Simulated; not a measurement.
# LaBi2O4I, a composed functional: a self-consistent calculation at fixed positions

Program: an electronic-structure code (development build), plane waves with its own PAW datasets. The cell is strained, with displaced atoms. It was generated, and needn't be a real material.

## Input

Lengths are in Å, energies in eV and positions fractional. Keys for the starting density, mixing and convergence are left out.

```yaml
crystal:
  lattice:
    - [4.208635, -0.072799, 0.095167]
    - [-0.072799, 4.016903, -0.064135]
    - [0.229675, -0.154784, 9.702062]
  atoms:
    - { symbol: La, position: [0.010754, 0.912079, 0.98987] }
    - { symbol: Bi, position: [0.513753, 0.511381, 0.733223] }
    - { symbol: Bi, position: [0.517158, 0.508898, 0.258487] }
    - { symbol: O, position: [0.490843, 0.962865, 0.826247] }
    - { symbol: O, position: [0.002341, 0.4698, 0.823496] }
    - { symbol: O, position: [0.489033, 0.076074, 0.14536] }
    - { symbol: O, position: [0.968835, 0.52783, 0.174539] }
    - { symbol: I, position: [0.002029, 0.030833, 0.489727] }
kpoints:
  mp_grid: { grid: [4, 5, 2], shift: [0.0, 0.5, 0.0] }
magnetization:
  spin_polarized: false
scf:
  occupations: { method: gaussian, width: 0.0884 }
  lower_state_search: "off"
hamiltonian:
  pseudopotentials: { kind: paw }
  xc: { exchange: r2scan, correlation: pbe }
basis:
  ecutwfc: 500
```

## Result

- Free energy: -40889.3342 eV per cell, -5111.1668 eV per atom (its zero depends on the PAW datasets)
- Energy extrapolated to zero smearing: -40889.3342 eV per cell
- Valence electrons: 82
- k-points at the start of the run: 22
- Spin: not polarised

Electrons near each atom are the smooth valence density's integral over a sphere (radii in Å: La 1.40, Bi 1.40, O 0.95, I 1.40). The spheres may overlap, only waves up to 11 Å⁻¹ are summed, and the values aren't ionic charges.

| Atom | Electrons |
|---|---|
| La 1 | 8.13 |
| Bi 2 | 12.75 |
| Bi 3 | 12.82 |
| O 4 | 5.76 |
| O 5 | 5.71 |
| O 6 | 5.72 |
| O 7 | 5.74 |
| I 8 | 15.12 |

Long-wave Fourier components of the smooth valence density, as the integral over the cell of the density times exp(-iG·r), in electrons:

| h k l | d, Å | Re | Im |
|---|---|---|---|
| 0 0 1 | 9.691 | 3.02 | 0.09 |
| 0 0 2 | 4.846 | -12.6 | 0.58 |
| 1 0 0 | 4.203 | -1.37 | 1.67 |
| 0 1 0 | 4.014 | -3.03 | 0.67 |
| 1 0 1 | 3.922 | -4.66 | -1.06 |
| 1 0 -1 | 3.794 | -6.87 | 0.51 |
| 0 1 -1 | 3.749 | -3.25 | 3.73 |
| 0 1 1 | 3.668 | -6.48 | 4.44 |
| 1 0 2 | 3.249 | 31.0 | 1.29 |
| 0 0 3 | 3.230 | -20.7 | -3.58 |
| 0 1 -2 | 3.139 | 33.5 | -3.28 |
| 1 0 -2 | 3.106 | 27.9 | -5.54 |
| 0 1 2 | 3.045 | 29.2 | 1.45 |
| 1 -1 0 | 2.954 | 11.3 | -3.29 |

This state isn't known to be the ground state.
